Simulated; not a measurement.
# Ho3In3Dy3, a composed functional +U: a self-consistent calculation at fixed positions

Program: an electronic-structure code (development build), plane waves with its own PAW datasets. The cell is a known structure type with other elements put in, at an estimated volume. It was generated, and needn't be a real material.

## Input

Lengths are in Å, energies in eV and positions fractional. Keys for the starting density, mixing and convergence are left out.

```yaml
crystal:
  lattice:
    - [3.983734, 6.900026, 0.0]
    - [-3.983734, 6.900026, 0.0]
    - [0.0, 0.0, 4.020548]
  atoms:
    - { symbol: Ho, position: [0.585, 0.415, 0.5] }
    - { symbol: Ho, position: [0.415, 0.0, 0.5] }
    - { symbol: Ho, position: [0.0, 0.585, 0.5] }
    - { symbol: In, position: [0.245, 0.755, 0.0] }
    - { symbol: In, position: [0.755, 0.0, 0.0] }
    - { symbol: In, position: [0.0, 0.245, 0.0] }
    - { symbol: Dy, position: [0.3333, 0.3334, 0.0] }
    - { symbol: Dy, position: [0.6667, 0.6666, 0.0] }
    - { symbol: Dy, position: [0.0, 0.0, 0.5] }
kpoints:
  mp_grid: { grid: [3, 3, 5], shift: [0.0, 0.0, 0.0] }
magnetization:
  spin_polarized: false
scf:
  occupations: { method: fermi_dirac, width: 0.0481 }
hamiltonian:
  pseudopotentials: { kind: paw }
  xc: { exchange: { rpbe: 0.36, pbe: 0.64 }, correlation: vwn5 }
  hubbard:
    projectors: all-electron-ortho-atomic
    sites:
      - { species: Dy, l: f, u_eff: 2.14 }
      - { species: Ho, l: f, u_eff: 6.82 }
basis:
  ecutwfc: 420
```

## Result

- Free energy: -83205.7109 eV per cell, -9245.0790 eV per atom (its zero depends on the PAW datasets)
- Energy extrapolated to zero smearing: -83205.6233 eV per cell
- Valence electrons: 162
- k-points at the start of the run: 23 (the crystal's symmetry wasn't imposed)
- Spin: not polarised

Electrons near each atom are the smooth valence density's integral over a sphere (radii in Å: Ho 1.40, In 1.40, Dy 1.40). The spheres may overlap, only waves up to 11 Å⁻¹ are summed, and the values aren't ionic charges.

| Atom | Electrons |
|---|---|
| Ho 1 | 19.01 |
| Ho 2 | 19.01 |
| Ho 3 | 19.01 |
| In 4 | 11.73 |
| In 5 | 11.73 |
| In 6 | 11.73 |
| Dy 7 | 18.20 |
| Dy 8 | 18.20 |
| Dy 9 | 18.32 |

Eigenvalues of the Hubbard occupation matrices (for one spin):

- Ho 1 4f: 0.00 0.25 1.00 1.00 1.00 1.00 1.00
- Ho 2 4f: 0.00 0.24 1.00 1.00 1.00 1.00 1.00
- Ho 3 4f: 0.00 0.25 1.00 1.00 1.00 1.00 1.00
- Dy 7 4f: 0.01 0.01 0.92 0.97 0.98 0.99 0.99
- Dy 8 4f: 0.01 0.01 0.92 0.98 0.98 0.99 0.99
- Dy 9 4f: 0.01 0.03 0.94 0.94 0.98 0.98 0.99

Long-wave Fourier components of the smooth valence density, as its integral over the cell times exp(-iG·r), in electrons:

| h k l | d, Å | Re | Im |
|---|---|---|---|
| 1 0 0 | 6.900 | -1.40 | 0.00 |
| 0 1 0 | 6.900 | -1.41 | 0.00 |
| 1 1 0 | 6.900 | -1.40 | 0.00 |
| 0 0 1 | 4.021 | -4.58 | 0.00 |
| 1 -1 0 | 3.984 | 16.7 | -11.9 |
| 2 1 0 | 3.984 | 16.7 | 11.9 |
| 1 2 0 | 3.984 | 16.7 | -11.9 |
| 1 0 1 | 3.474 | -8.07 | 0.00 |
| 1 0 -1 | 3.474 | -8.07 | 0.00 |
| 0 1 1 | 3.474 | -8.09 | 0.00 |
| 0 1 -1 | 3.474 | -8.09 | 0.00 |
| 1 1 1 | 3.474 | -8.07 | 0.00 |
| 1 1 -1 | 3.474 | -8.07 | 0.00 |
| 2 0 0 | 3.450 | 20.5 | 0.00 |

This state isn't known to be the ground state.
